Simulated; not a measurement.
# Co6C2, r2SCAN0: a self-consistent calculation at fixed positions

Program: an electronic-structure code (development build), plane waves with its own PAW datasets. The cell is a known structure type with other elements put in, at an estimated volume. It was generated, and needn't be a real material.

## Input

Lengths are in Å, energies in eV and positions fractional. Keys for the starting density, mixing and convergence are left out.

```yaml
crystal:
  lattice:
    - [2.370322, 4.105518, 0.0]
    - [-2.370322, 4.105518, 0.0]
    - [0.0, 0.0, 3.814737]
  atoms:
    - { symbol: Co, position: [0.833, 0.833, 0.25] }
    - { symbol: Co, position: [0.167, 0.666, 0.75] }
    - { symbol: Co, position: [0.334, 0.833, 0.25] }
    - { symbol: Co, position: [0.167, 0.167, 0.75] }
    - { symbol: Co, position: [0.833, 0.334, 0.25] }
    - { symbol: Co, position: [0.666, 0.167, 0.75] }
    - { symbol: C, position: [0.3333, 0.3334, 0.25] }
    - { symbol: C, position: [0.6666, 0.6667, 0.75] }
kpoints:
  mp_grid: { grid: [3, 3, 3], shift: [0, 0, 0] }
magnetization:
  spin_polarized: false
scf:
  occupations: { method: gaussian, width: 0.0167 }
hamiltonian:
  pseudopotentials: { kind: paw }
  xc: r2scan0
basis:
  ecutwfc: 500
```

## Result

The hybrid ran on the mesh above. Its free energy and density were then corrected to a 5×5×5 mesh, by adding the change that an r2SCAN run showed between the two meshes.

- Free energy: -31259.5831 eV per cell, -3907.4479 eV per atom (its zero depends on the PAW datasets)
- Valence electrons: 110
- k-points at the start of the run: 8
- Spin: not polarised

Electrons near each atom are the smooth valence density's integral over a sphere (radii in Å: Co 1.39, C 1.06). The spheres may overlap, only waves up to 11 Å⁻¹ are summed, and the values aren't ionic charges.

| Atom | Electrons |
|---|---|
| Co 1 | 17.17 |
| Co 2 | 17.17 |
| Co 3 | 17.17 |
| Co 4 | 17.17 |
| Co 5 | 17.17 |
| Co 6 | 17.17 |
| C 7 | 3.48 |
| C 8 | 3.48 |

Long-wave Fourier components of the smooth valence density, as its integral over the cell times exp(-iG·r), in electrons:

| h k l | d, Å | Re | Im |
|---|---|---|---|
| 0 1 0 | 4.106 | 11.3 | 0.00 |
| 1 0 0 | 4.106 | 11.3 | 0.00 |
| 1 1 0 | 4.106 | 11.3 | 0.00 |
| 0 1 1 | 2.795 | 17.7 | 0.00 |
| 0 1 -1 | 2.795 | -17.7 | 0.00 |
| 1 0 1 | 2.795 | 17.7 | 0.00 |
| 1 0 -1 | 2.795 | -17.7 | 0.00 |
| 1 1 1 | 2.795 | -17.7 | 0.00 |
| 1 1 -1 | 2.795 | 17.7 | 0.00 |
| 1 -1 0 | 2.370 | -18.8 | 0.00 |
| 1 2 0 | 2.370 | -18.7 | 0.00 |
| 2 1 0 | 2.370 | -18.7 | 0.00 |
| 0 2 0 | 2.053 | -30.5 | 0.00 |
| 2 0 0 | 2.053 | -30.5 | 0.00 |

This state isn't known to be the ground state.
